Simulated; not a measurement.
# Cd2Au2S4Cs2, PBE with spin-orbit coupling: a self-consistent calculation at fixed positions

Program: an electronic-structure code (development build), plane waves with its own PAW datasets. The cell is strained, with displaced atoms. It was generated, and needn't be a real material.

## Input

Lengths are in Å, energies in eV and positions fractional. Keys for the starting density, mixing and convergence are left out.

```yaml
crystal:
  lattice:
    - [6.570011, 0.039121, 0.016568]
    - [3.243244, -7.196591, 0.016561]
    - [-0.015193, 0.00711, -6.17884]
  atoms:
    - { symbol: Cd, position: [0.750749, 0.001999, 0.532073] }
    - { symbol: Cd, position: [0.260375, 0.991367, 0.486828] }
    - { symbol: Au, position: [0.514082, 0.004888, 0.028843] }
    - { symbol: Au, position: [0.967265, 0.996017, 0.03236] }
    - { symbol: S, position: [0.623728, 0.761924, 0.715824] }
    - { symbol: S, position: [0.87228, 0.223523, 0.689957] }
    - { symbol: S, position: [0.396754, 0.216193, 0.308693] }
    - { symbol: S, position: [0.104679, 0.786439, 0.266071] }
    - { symbol: Cs, position: [0.249236, 0.505211, 0.774343] }
    - { symbol: Cs, position: [0.773353, 0.485168, 0.224287] }
kpoints:
  mp_grid: { grid: [3, 3, 3], shift: [0.5, 0.5, 0.0] }
magnetization:
  noncollinear: true
  spin_orbit: true
scf:
  occupations: { method: fermi_dirac }
hamiltonian:
  pseudopotentials: { kind: paw_fr }
  xc: pbe
basis:
  ecutwfc: 420
```

## Result

- Free energy: -57852.3871 eV per cell, -5785.2387 eV per atom (its zero depends on the PAW datasets)
- Energy extrapolated to zero smearing: -57852.3871 eV per cell
- Valence electrons: 120
- k-points at the start of the run: 14
- Spin: spinor wavefunctions, with every site's spin moment under 0.01 μB

Electrons near each atom are the smooth valence density's integral over a sphere (radii in Å: Cd 1.40, Au 1.40, S 1.32, Cs 1.40). The spheres may overlap, only waves up to 11 Å⁻¹ are summed, and the values aren't ionic charges.

| Atom | Electrons |
|---|---|
| Cd 1 | 18.75 |
| Cd 2 | 18.66 |
| Au 3 | 17.82 |
| Au 4 | 17.99 |
| S 5 | 5.21 |
| S 6 | 5.27 |
| S 7 | 5.39 |
| S 8 | 5.58 |
| Cs 9 | 6.68 |
| Cs 10 | 6.69 |

Long-wave Fourier components of the smooth valence density, as its integral over the cell times exp(-iG·r), in electrons:

| h k l | d, Å | Re | Im |
|---|---|---|---|
| 0 1 0 | 7.216 | 60.8 | 0.27 |
| 0 0 1 | 6.179 | -5.55 | -4.39 |
| 1 0 0 | 6.006 | -0.49 | 5.90 |
| 1 1 0 | 5.953 | 0.06 | 6.02 |
| 0 1 -1 | 4.699 | -4.52 | 5.77 |
| 0 1 1 | 4.688 | -5.65 | -3.85 |
| 1 0 -1 | 4.314 | 5.40 | 5.19 |
| 1 0 1 | 4.299 | -3.03 | 2.65 |
| 1 1 -1 | 4.299 | 3.33 | 5.38 |
| 1 1 1 | 4.275 | -3.84 | 5.56 |
| 1 -1 0 | 3.903 | -3.21 | 2.63 |
| 1 2 0 | 3.860 | 1.16 | 5.87 |
| 0 2 0 | 3.608 | 51.7 | 1.05 |
| 1 -1 -1 | 3.301 | 21.5 | 2.03 |

This state isn't known to be the ground state.
